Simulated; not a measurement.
# CrO3Bi, LDA +U: a self-consistent calculation at fixed positions

Program: an electronic-structure code (development build), plane waves with its own PAW datasets. The cell is a known structure type with other elements put in, at an estimated volume. It was generated, and needn't be a real material.

## Input

Lengths are in Å, energies in eV and positions fractional. Keys for the starting density, mixing and convergence are left out.

```yaml
crystal:
  lattice:
    - [4.03330603, 0.0, 0.0]
    - [0.0, 4.03330603, 0.0]
    - [0.0, 0.0, 4.03330603]
  atoms:
    - { symbol: Cr, position: [0.0, 0.0, 0.0], spin: 3.0 }
    - { symbol: O, position: [0.5, 0.0, 0.0] }
    - { symbol: O, position: [0.0, 0.5, 0.0] }
    - { symbol: O, position: [0.0, 0.0, 0.5] }
    - { symbol: Bi, position: [0.5, 0.5, 0.5] }
kpoints:
  mp_grid: { grid: [5, 5, 5], shift: [0.0, 0.0, 0.0] }
magnetization:
  spin_polarized: true
scf:
  occupations: { method: fermi_dirac }
hamiltonian:
  pseudopotentials: { kind: paw }
  xc: lda
  hubbard:
    projectors: all-electron-ortho-atomic
    sites: [{ species: Cr, l: d, u_eff: 4.11 }]
basis:
  ecutwfc: 420
```

## Result

- Free energy: -17070.9264 eV per cell, -3414.1853 eV per atom (its zero depends on the PAW datasets)
- Energy extrapolated to zero smearing: -17070.9253 eV per cell
- Valence electrons: 47
- k-points at the start of the run: 10
- Spin: collinear
- Total spin moment of the cell: about 3.0 μB

Electrons near each atom are the smooth valence density's integral over a sphere (radii in Å: Cr 1.40, O 0.95, Bi 1.40). The spheres may overlap, only waves up to 11 Å⁻¹ are summed, and the values aren't ionic charges. The spin moments are the program's own, from other spheres that don't overlap.

| Atom | Electrons | Spin moment, μB |
|---|---|---|
| Cr 1 | 13.81 | 2.46 |
| O 2 | 5.58 | -0.02 |
| O 3 | 5.58 | -0.02 |
| O 4 | 5.58 | -0.02 |
| Bi 5 | 12.32 | 0.04 |

Eigenvalues of the Hubbard occupation matrices (spin up; spin down):

- Cr 1 3d: 0.32 0.32 0.98 0.98 0.98; 0.09 0.09 0.09 0.23 0.23

Long-wave Fourier components of the smooth valence density, as the integral over the cell of the density times exp(-iG·r), in electrons:

| h k l | d, Å | Re | Im |
|---|---|---|---|
| 0 0 1 | 4.033 | 6.00 | 0.00 |
| 0 1 0 | 4.033 | 6.00 | 0.00 |
| 1 0 0 | 4.033 | 6.00 | 0.00 |
| 0 1 1 | 2.852 | 12.0 | 0.00 |
| 0 1 -1 | 2.852 | 12.0 | 0.00 |
| 1 0 1 | 2.852 | 12.0 | 0.00 |
| 1 0 -1 | 2.852 | 12.0 | 0.00 |
| 1 1 0 | 2.852 | 12.0 | 0.00 |
| 1 -1 0 | 2.852 | 12.0 | 0.00 |
| 1 1 1 | 2.329 | -8.85 | 0.00 |
| 1 1 -1 | 2.329 | -8.85 | 0.00 |
| 1 -1 1 | 2.329 | -8.85 | 0.00 |
| 1 -1 -1 | 2.329 | -8.85 | 0.00 |
| 0 0 2 | 2.017 | 20.2 | 0.00 |

This state isn't known to be the ground state.
